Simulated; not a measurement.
# CeZn5, r2SCAN: a self-consistent calculation at fixed positions

Program: an electronic-structure code (development build), plane waves with its own PAW datasets. The cell is a crystal's, with a point defect. It was generated, and needn't be a real material.

## Input

Lengths are in Å, energies in eV and positions fractional. Keys for the starting density, mixing and convergence are left out.

```yaml
crystal:
  lattice:
    - [2.713437, 4.566665, -0.089143]
    - [-2.715143, 4.56765, -0.096832]
    - [0.006054, -0.084544, 4.38101]
  atoms:
    - { symbol: Ce, position: [0.48356, 0.476968, 0.522349] }
    - { symbol: Zn, position: [0.49888, 0.985842, 0.503979] }
    - { symbol: Zn, position: [0.985335, 0.500711, 0.504498] }
    - { symbol: Zn, position: [0.99298, 0.012419, 0.996811] }
    - { symbol: Zn, position: [0.332211, 0.32614, 0.989917] }
    - { symbol: Zn, position: [0.652858, 0.697863, 0.977578] }
kpoints:
  mp_grid: { grid: [4, 4, 4], shift: [0.0, 0.5, 0.5] }
magnetization:
  spin_polarized: false
scf:
  occupations: { method: gaussian, width: 0.1115 }
  lower_state_search: standard
hamiltonian:
  pseudopotentials: { kind: paw }
  xc: r2scan
basis:
  ecutwfc: 500
```

## Result

- Free energy: -23214.7862 eV per cell, -3869.1310 eV per atom (its zero depends on the PAW datasets)
- Energy extrapolated to zero smearing: -23214.7700 eV per cell
- Valence electrons: 72
- k-points at the start of the run: 32
- Spin: not polarised

Electrons near each atom are the smooth valence density's integral over a sphere (radii in Å: Ce 1.40, Zn 1.40). The spheres may overlap, only waves up to 11 Å⁻¹ are summed, and the values aren't ionic charges.

| Atom | Electrons |
|---|---|
| Ce 1 | 9.78 |
| Zn 2 | 11.57 |
| Zn 3 | 11.48 |
| Zn 4 | 10.95 |
| Zn 5 | 11.57 |
| Zn 6 | 11.44 |

Long-wave Fourier components of the smooth valence density, as its integral over the cell times exp(-iG·r), in electrons:

| h k l | d, Å | Re | Im |
|---|---|---|---|
| 0 1 0 | 4.667 | -5.68 | -0.40 |
| 1 0 0 | 4.665 | -8.61 | -0.03 |
| 1 1 0 | 4.564 | -14.1 | 0.05 |
| 0 0 1 | 4.378 | 2.53 | 3.83 |
| 0 1 -1 | 3.230 | 7.50 | 0.93 |
| 1 1 -1 | 3.224 | 11.2 | 1.03 |
| 1 0 -1 | 3.221 | 4.97 | 1.19 |
| 1 0 1 | 3.164 | 3.87 | -1.80 |
| 0 1 1 | 3.158 | 6.14 | -1.51 |
| 1 1 1 | 3.099 | 12.0 | -0.20 |
| 1 -1 0 | 2.714 | 11.5 | 2.62 |
| 1 2 0 | 2.655 | 20.1 | -4.62 |
| 2 1 0 | 2.654 | 20.4 | -1.43 |
| 0 2 0 | 2.333 | 14.0 | 2.30 |

This state isn't known to be the ground state.
